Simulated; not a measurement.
# Mg2Sb2BaAs, r2SCAN: a self-consistent calculation at fixed positions

Program: an electronic-structure code (development build), plane waves with its own PAW datasets. The cell is a crystal's, with a point defect. It was generated, and needn't be a real material.

## Input

Lengths are in Å, energies in eV and positions fractional. Keys for the starting density, mixing and convergence are left out.

```yaml
crystal:
  lattice:
    - [2.572375, 4.463037, -0.001125]
    - [-2.572133, 4.462897, 0.000697]
    - [-0.003093, -0.000419, 8.749609]
  atoms:
    - { symbol: Mg, position: [0.303621, 0.362891, 0.641901] }
    - { symbol: Mg, position: [0.648206, 0.679086, 0.378546] }
    - { symbol: Sb, position: [0.336429, 0.332949, 0.266904] }
    - { symbol: Sb, position: [0.674211, 0.654934, 0.722617] }
    - { symbol: Ba, position: [0.009218, 0.988625, 0.010923] }
    - { symbol: As, position: [0.109338, 0.938417, 0.383895] }
kpoints:
  mp_grid: { grid: [4, 4, 2], shift: [0.5, 0.5, 0.0] }
magnetization:
  spin_polarized: false
scf:
  occupations: { method: fermi_dirac }
  lower_state_search: "off"
hamiltonian:
  pseudopotentials: { kind: paw }
  xc: r2scan
basis:
  ecutwfc: 500
```

## Result

- Free energy: -27682.9735 eV per cell, -4613.8289 eV per atom (its zero depends on the PAW datasets)
- Energy extrapolated to zero smearing: -27682.9425 eV per cell
- Valence electrons: 75
- k-points at the start of the run: 16
- Spin: not polarised

Electrons near each atom are the smooth valence density's integral over a sphere (radii in Å: Mg 1.40, Sb 1.40, Ba 1.40, As 1.40). The spheres may overlap, only waves up to 11 Å⁻¹ are summed, and the values aren't ionic charges.

| Atom | Electrons |
|---|---|
| Mg 1 | 8.65 |
| Mg 2 | 8.89 |
| Sb 3 | 13.08 |
| Sb 4 | 13.13 |
| Ba 5 | 7.31 |
| As 6 | 13.97 |

Long-wave Fourier components of the smooth valence density, as its integral over the cell times exp(-iG·r), in electrons:

| h k l | d, Å | Re | Im |
|---|---|---|---|
| 0 0 1 | 8.750 | -18.7 | -9.28 |
| 1 1 0 | 4.463 | -1.44 | -3.91 |
| 1 0 0 | 4.457 | -3.52 | -8.84 |
| 0 1 0 | 4.457 | -3.90 | 5.89 |
| 0 0 2 | 4.375 | -16.5 | 10.1 |
| 1 1 -1 | 3.976 | -3.35 | 12.4 |
| 1 1 1 | 3.975 | 9.69 | -4.23 |
| 1 0 -1 | 3.973 | 18.6 | 9.26 |
| 0 1 1 | 3.972 | -1.62 | -14.9 |
| 0 1 -1 | 3.971 | 9.86 | 5.05 |
| 1 0 1 | 3.971 | -8.88 | 0.10 |
| 1 1 -2 | 3.124 | 2.68 | -12.2 |
| 1 1 2 | 3.124 | 24.8 | 7.85 |
| 1 0 -2 | 3.123 | 14.8 | -5.01 |

This state isn't known to be the ground state.
